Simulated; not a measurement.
# Au2YSi2, r2SCAN: a self-consistent calculation at fixed positions

Program: an electronic-structure code (development build), plane waves with its own PAW datasets. The cell is a known structure type with other elements put in, then strained and with its atoms displaced. It was generated, and needn't be a real material.

## Input

Lengths are in Å, energies in eV and positions fractional. Keys for the starting density, mixing and convergence are left out.

```yaml
crystal:
  lattice:
    - [0.006134, 4.17915, -0.008885]
    - [4.178581, 0.006134, -0.014592]
    - [2.109287, 2.102951, -4.831472]
  atoms:
    - { symbol: Au, position: [0.773617, 0.293187, 0.439131] }
    - { symbol: Au, position: [0.240279, 0.74056, 0.482356] }
    - { symbol: "Y", position: [0.02826, 0.073194, 0.000152] }
    - { symbol: Si, position: [0.363194, 0.365228, 0.245676] }
    - { symbol: Si, position: [0.692723, 0.670691, 0.690913] }
kpoints:
  mp_grid: { grid: [5, 5, 4], shift: [0.5, 0.5, 0.5] }
magnetization:
  spin_polarized: false
scf:
  occupations: { method: fermi_dirac }
  lower_state_search: "off"
hamiltonian:
  pseudopotentials: { kind: paw }
  xc: r2scan
basis:
  ecutwfc: 500
```

## Result

- Free energy: -31465.2451 eV per cell, -6293.0490 eV per atom (its zero depends on the PAW datasets)
- Energy extrapolated to zero smearing: -31465.2188 eV per cell
- Valence electrons: 57
- k-points at the start of the run: 50
- Spin: not polarised

Electrons near each atom are the smooth valence density's integral over a sphere (radii in Å: Au 1.40, Y 1.40, Si 1.40). The spheres may overlap, only waves up to 11 Å⁻¹ are summed, and the values aren't ionic charges.

| Atom | Electrons |
|---|---|
| Au 1 | 18.51 |
| Au 2 | 18.55 |
| Y 3 | 8.93 |
| Si 4 | 4.17 |
| Si 5 | 4.19 |

Long-wave Fourier components of the smooth valence density, as its integral over the cell times exp(-iG·r), in electrons:

| h k l | d, Å | Re | Im |
|---|---|---|---|
| 0 0 1 | 4.820 | -22.8 | -7.71 |
| 0 1 1 | 3.844 | 4.13 | -3.16 |
| 1 0 1 | 3.840 | 4.59 | -1.12 |
| 1 0 0 | 3.828 | 7.63 | -0.98 |
| 0 1 0 | 3.824 | -0.73 | -2.28 |
| 1 1 1 | 2.959 | -16.8 | -5.52 |
| 1 -1 0 | 2.951 | -16.1 | -0.17 |
| 0 1 2 | 2.556 | 6.68 | -0.81 |
| 1 0 2 | 2.553 | 2.04 | -2.01 |
| 1 0 -1 | 2.542 | 0.57 | 0.24 |
| 0 1 -1 | 2.538 | 10.3 | -4.20 |
| 1 1 2 | 2.531 | 21.9 | 4.22 |
| 1 -1 -1 | 2.519 | 22.9 | -2.31 |
| 1 -1 1 | 2.514 | 22.1 | 6.96 |

This state isn't known to be the ground state.
